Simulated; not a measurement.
# O4Hf4Ag4, r2SCAN: a self-consistent calculation at fixed positions

Program: an electronic-structure code (development build), plane waves with its own PAW datasets. The cell is a known structure type with other elements put in, at an estimated volume. It was generated, and needn't be a real material.

## Input

Lengths are in Å, energies in eV and positions fractional. Keys for the starting density, mixing and convergence are left out.

```yaml
crystal:
  lattice:
    - [0.0, 0.0, 4.996614]
    - [4.543001, -4.543001, 2.498307]
    - [4.543001, 4.543001, -2.498307]
  atoms:
    - { symbol: O, position: [0.0, 0.2944, 0.2944] }
    - { symbol: O, position: [0.2944, 0.7056, 0.2944] }
    - { symbol: O, position: [0.0, 0.7056, 0.7056] }
    - { symbol: O, position: [0.7056, 0.2944, 0.7056] }
    - { symbol: Hf, position: [0.5, 0.6772, 0.6772] }
    - { symbol: Hf, position: [0.1772, 0.3228, 0.6772] }
    - { symbol: Hf, position: [0.5, 0.3228, 0.3228] }
    - { symbol: Hf, position: [0.8228, 0.6772, 0.3228] }
    - { symbol: Ag, position: [0.1478, 0.0, 0.2956] }
    - { symbol: Ag, position: [0.1478, 0.7044, 0.0] }
    - { symbol: Ag, position: [0.8522, 0.0, 0.7044] }
    - { symbol: Ag, position: [0.8522, 0.2956, 0.0] }
kpoints:
  mp_grid: { grid: [4, 3, 3], shift: [0.5, 0.0, 0.0] }
magnetization:
  spin_polarized: false
scf:
  occupations: { method: fermi_dirac, width: 0.0359 }
  lower_state_search: "off"
hamiltonian:
  pseudopotentials: { kind: paw }
  xc: r2scan
basis:
  ecutwfc: 500
```

## Result

- Free energy: -95612.2491 eV per cell, -7967.6874 eV per atom (its zero depends on the PAW datasets)
- Energy extrapolated to zero smearing: -95612.2384 eV per cell
- Valence electrons: 204
- k-points at the start of the run: 12
- Spin: not polarised

Electrons near each atom are the smooth valence density's integral over a sphere (radii in Å: O 0.95, Hf 1.40, Ag 1.40). The spheres may overlap, only waves up to 11 Å⁻¹ are summed, and the values aren't ionic charges.

| Atom | Electrons |
|---|---|
| O 1 | 5.82 |
| O 2 | 5.82 |
| O 3 | 5.82 |
| O 4 | 5.82 |
| Hf 5 | 23.71 |
| Hf 6 | 23.71 |
| Hf 7 | 23.71 |
| Hf 8 | 23.71 |
| Ag 9 | 18.74 |
| Ag 10 | 18.74 |
| Ag 11 | 18.74 |
| Ag 12 | 18.74 |

Long-wave Fourier components of the smooth valence density, as its integral over the cell times exp(-iG·r), in electrons:

| h k l | d, Å | Re | Im |
|---|---|---|---|
| 0 0 1 | 6.425 | -22.7 | 0.00 |
| 0 1 0 | 6.425 | -22.7 | 0.00 |
| 0 1 1 | 4.543 | 0.58 | 0.00 |
| 0 1 -1 | 4.543 | 0.59 | 0.00 |
| 1 0 0 | 4.378 | 20.9 | 0.00 |
| 1 0 -1 | 4.378 | 20.9 | 0.00 |
| 1 1 0 | 4.378 | 20.9 | 0.00 |
| 1 1 -1 | 4.378 | 20.9 | 0.00 |
| 0 0 2 | 3.212 | -54.5 | 0.00 |
| 0 2 0 | 3.212 | -54.5 | 0.00 |
| 1 0 1 | 3.152 | 18.6 | 0.00 |
| 1 0 -2 | 3.152 | 18.6 | 0.00 |
| 1 1 1 | 3.152 | 18.6 | 0.00 |
| 1 1 -2 | 3.152 | 18.5 | 0.00 |

This state isn't known to be the ground state.
